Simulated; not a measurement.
# F6CdTi, PBE with spin-orbit coupling: a self-consistent calculation at fixed positions

Program: an electronic-structure code (development build), plane waves with its own PAW datasets. The cell is strained, with displaced atoms. It was generated, and needn't be a real material.

## Input

Lengths are in Å, energies in eV and positions fractional. Keys for the starting density, mixing and convergence are left out.

```yaml
crystal:
  lattice:
    - [5.167563, 0.084413, -0.045271]
    - [-2.599363, 1.42884, 4.738545]
    - [2.510678, -4.672302, 0.075949]
  atoms:
    - { symbol: F, position: [0.365861, 0.197265, 0.042387] }
    - { symbol: F, position: [0.988063, 0.159266, 0.759938] }
    - { symbol: F, position: [0.812153, 0.197729, 0.376077] }
    - { symbol: F, position: [0.674548, 0.830011, 0.945426] }
    - { symbol: F, position: [0.941002, 0.82018, 0.229408] }
    - { symbol: F, position: [0.245725, 0.788282, 0.584046] }
    - { symbol: Cd, position: [0.011501, 0.95075, 0.959332] }
    - { symbol: Ti, position: [0.493746, 0.515047, 0.516825], spin: 1, spin_axis: [0.99983, 0.01633, -0.00876] }
kpoints:
  mp_grid: { grid: [4, 4, 4], shift: [0.0, 0.0, 0.5] }
magnetization:
  noncollinear: true
  spin_orbit: true
scf:
  occupations: { method: fermi_dirac, width: 0.0865 }
hamiltonian:
  pseudopotentials: { kind: paw_fr }
  xc: pbe
basis:
  ecutwfc: 420
```

## Result

- Free energy: -15596.3669 eV per cell, -1949.5459 eV per atom (its zero depends on the PAW datasets)
- Energy extrapolated to zero smearing: -15596.2956 eV per cell
- Valence electrons: 74
- k-points at the start of the run: 64
- Spin: spinor wavefunctions
- Total spin moment of the cell: about (1.5, 0.1, 0.4) μB

Electrons near each atom are the smooth valence density's integral over a sphere (radii in Å: F 0.96, Cd 1.40, Ti 1.40). The spheres may overlap, only waves up to 11 Å⁻¹ are summed, and the values aren't ionic charges. The spin moments are the program's own, under a smooth weight round each atom that overlaps its neighbours', so an atom can show some of a neighbour's spin and they needn't add up to the total.

| Atom | Electrons | Spin moment (x, y, z), μB |
|---|---|---|
| F 1 | 6.75 | 0.03, 0.02, 0.04 |
| F 2 | 6.68 | 0.04, 0.02, 0.05 |
| F 3 | 6.65 | -0.03, 0.00, 0.00 |
| F 4 | 7.07 | 0.05, 0.03, 0.07 |
| F 5 | 6.86 | 0.04, 0.02, 0.05 |
| F 6 | 6.75 | 0.00, 0.00, 0.01 |
| Cd 7 | 21.87 | 0.07, 0.05, 0.12 |
| Ti 8 | 10.08 | 1.10, 0.03, 0.10 |

Long-wave Fourier components of the smooth valence density, as the integral over the cell of the density times exp(-iG·r), in electrons:

| h k l | d, Å | Re | Im |
|---|---|---|---|
| 0 1 0 | 4.745 | 21.6 | 5.83 |
| 0 0 1 | 4.528 | 9.98 | 4.21 |
| 1 0 0 | 4.325 | 14.8 | 1.69 |
| 1 -1 1 | 4.258 | 13.5 | -5.27 |
| 1 -1 0 | 3.920 | 25.5 | -1.21 |
| 0 1 -1 | 3.854 | 25.7 | -0.80 |
| 1 0 1 | 3.795 | 21.6 | 3.45 |
| 0 1 1 | 2.898 | 20.2 | 5.01 |
| 1 -2 1 | 2.776 | 19.8 | -5.08 |
| 1 1 0 | 2.766 | 22.8 | 4.33 |
| 1 0 -1 | 2.721 | 7.33 | -0.26 |
| 1 -1 2 | 2.646 | 3.63 | -0.79 |
| 2 -1 1 | 2.583 | 3.57 | -3.34 |
| 1 -2 0 | 2.458 | 1.93 | -6.91 |

This state isn't known to be the ground state.
